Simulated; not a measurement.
# Hg3Ti2Cu, PBEsol with spin-orbit coupling: a self-consistent calculation at fixed positions

Program: an electronic-structure code (development build), plane waves with its own PAW datasets. The cell is a known structure type with other elements put in, at an estimated volume. It was generated, and needn't be a real material.

## Input

Lengths are in Å, energies in eV and positions fractional. Keys for the starting density, mixing and convergence are left out.

```yaml
crystal:
  lattice:
    - [3.86457, 0.0, 0.0]
    - [0.0, 3.86457, 0.0]
    - [0.0, 0.0, 8.51401]
  atoms:
    - { symbol: Hg, position: [0.0, 0.5, 0.3835] }
    - { symbol: Hg, position: [0.5, 0.0, 0.6165] }
    - { symbol: Ti, position: [0.0, 0.5, 0.7315] }
    - { symbol: Ti, position: [0.5, 0.0, 0.2685] }
    - { symbol: Hg, position: [0.5, 0.5, 0.0] }
    - { symbol: Cu, position: [0.0, 0.0, 0.0] }
kpoints:
  mp_grid: { grid: [5, 5, 2], shift: [0.5, 0.5, 0.0] }
magnetization:
  noncollinear: true
  spin_orbit: true
scf:
  occupations: { method: gaussian, width: 0.2019 }
hamiltonian:
  pseudopotentials: { kind: paw_fr }
  xc: pbesol
basis:
  ecutwfc: 420
```

## Result

- Free energy: -52658.8816 eV per cell, -8776.4803 eV per atom (its zero depends on the PAW datasets)
- Energy extrapolated to zero smearing: -52658.7759 eV per cell
- Valence electrons: 103
- k-points at the start of the run: 12
- Spin: spinor wavefunctions, with every site's spin moment under 0.01 μB

Electrons near each atom are the smooth valence density's integral over a sphere (radii in Å: Hg 1.40, Ti 1.40, Cu 1.40). The spheres may overlap, only waves up to 11 Å⁻¹ are summed, and the values aren't ionic charges.

| Atom | Electrons |
|---|---|
| Hg 1 | 18.66 |
| Hg 2 | 18.66 |
| Ti 3 | 10.57 |
| Ti 4 | 10.57 |
| Hg 5 | 18.67 |
| Cu 6 | 18.38 |

Long-wave Fourier components of the smooth valence density, as its integral over the cell times exp(-iG·r), in electrons:

| h k l | d, Å | Re | Im |
|---|---|---|---|
| 0 0 1 | 8.514 | 6.60 | 0.00 |
| 0 0 2 | 4.257 | 17.8 | 0.00 |
| 0 1 0 | 3.865 | 1.16 | 0.00 |
| 1 0 0 | 3.865 | 1.16 | 0.00 |
| 0 1 1 | 3.519 | 1.48 | 2.76 |
| 0 1 -1 | 3.519 | 1.48 | -2.76 |
| 1 0 1 | 3.519 | 1.48 | -2.76 |
| 1 0 -1 | 3.519 | 1.48 | 2.76 |
| 0 1 2 | 2.861 | 2.28 | -20.5 |
| 0 1 -2 | 2.861 | 2.28 | 20.5 |
| 1 0 2 | 2.861 | 2.28 | 20.5 |
| 1 0 -2 | 2.861 | 2.28 | -20.5 |
| 0 0 3 | 2.838 | 44.5 | 0.00 |
| 1 1 0 | 2.733 | -10.8 | 0.00 |

This state isn't known to be the ground state.
